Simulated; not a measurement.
# Li2MnO2, PBE0: a self-consistent calculation at fixed positions

Program: an electronic-structure code (development build), plane waves with its own PAW datasets. The cell is strained, with displaced atoms. It was generated, and needn't be a real material.

## Input

Lengths are in Å, energies in eV and positions fractional. Keys for the starting density, mixing and convergence are left out.

```yaml
crystal:
  lattice:
    - [1.565751, 2.747393, 0.013355]
    - [-1.589645, 2.761188, 0.011214]
    - [0.003555, 0.023544, 5.256931]
  atoms:
    - { symbol: Li, position: [0.685576, 0.634368, 0.391852], spin: 0.0 }
    - { symbol: Li, position: [0.362787, 0.359008, 0.596509], spin: 0.0 }
    - { symbol: Mn, position: [0.005307, 0.975405, 0.984376], spin: 4.5 }
    - { symbol: O, position: [0.351895, 0.28873, 0.248646], spin: 0.0 }
    - { symbol: O, position: [0.67414, 0.642941, 0.761792], spin: 0.0 }
kpoints:
  mp_grid: { grid: [4, 4, 2], shift: [0, 0, 0] }
magnetization:
  spin_polarized: true
scf:
  occupations: { method: methfessel_paxton, width: 0.0294 }
hamiltonian:
  pseudopotentials: { kind: paw }
  xc: pbe0
basis:
  ecutwfc: 420
```

## Result

The hybrid ran on the mesh above. Its free energy and density were then corrected to a 7×7×4 mesh, by adding the change that a PBE run showed between the two meshes.

- Free energy: -5446.3880 eV per cell, -1089.2776 eV per atom (its zero depends on the PAW datasets)
- Valence electrons: 33
- k-points at the start of the run: 20
- Spin: collinear
- Total spin moment of the cell: about 5.0 μB

Electrons near each atom are the smooth valence density's integral over a sphere (radii in Å: Li 1.40, Mn 1.40, O 0.95). The spheres may overlap, only waves up to 11 Å⁻¹ are summed, and the values aren't ionic charges. The spin moments are the program's own, from other spheres that don't overlap.

| Atom | Electrons | Spin moment, μB |
|---|---|---|
| Li 1 | 3.94 | 0.00 |
| Li 2 | 4.06 | 0.00 |
| Mn 3 | 14.15 | 4.24 |
| O 4 | 5.73 | 0.10 |
| O 5 | 5.76 | 0.12 |

Long-wave Fourier components of the smooth valence density, as its integral over the cell times exp(-iG·r), in electrons:

| h k l | d, Å | Re | Im |
|---|---|---|---|
| 0 0 1 | 5.257 | 9.46 | 1.07 |
| 1 1 0 | 2.754 | 4.15 | 0.72 |
| 0 1 0 | 2.748 | 3.62 | 0.64 |
| 1 0 0 | 2.728 | 3.34 | 0.33 |
| 0 0 2 | 2.628 | 2.02 | 2.50 |
| 1 1 1 | 2.449 | 14.2 | 2.75 |
| 0 1 1 | 2.439 | 5.12 | 1.18 |
| 0 1 -1 | 2.432 | 15.9 | 2.19 |
| 1 1 -1 | 2.431 | 5.13 | -1.36 |
| 1 0 1 | 2.427 | 5.51 | 0.99 |
| 1 0 -1 | 2.416 | 15.0 | -1.43 |
| 1 1 2 | 1.910 | 12.6 | 2.36 |
| 0 1 2 | 1.903 | 6.21 | 2.55 |
| 1 0 2 | 1.898 | 6.88 | 1.02 |

This state isn't known to be the ground state.
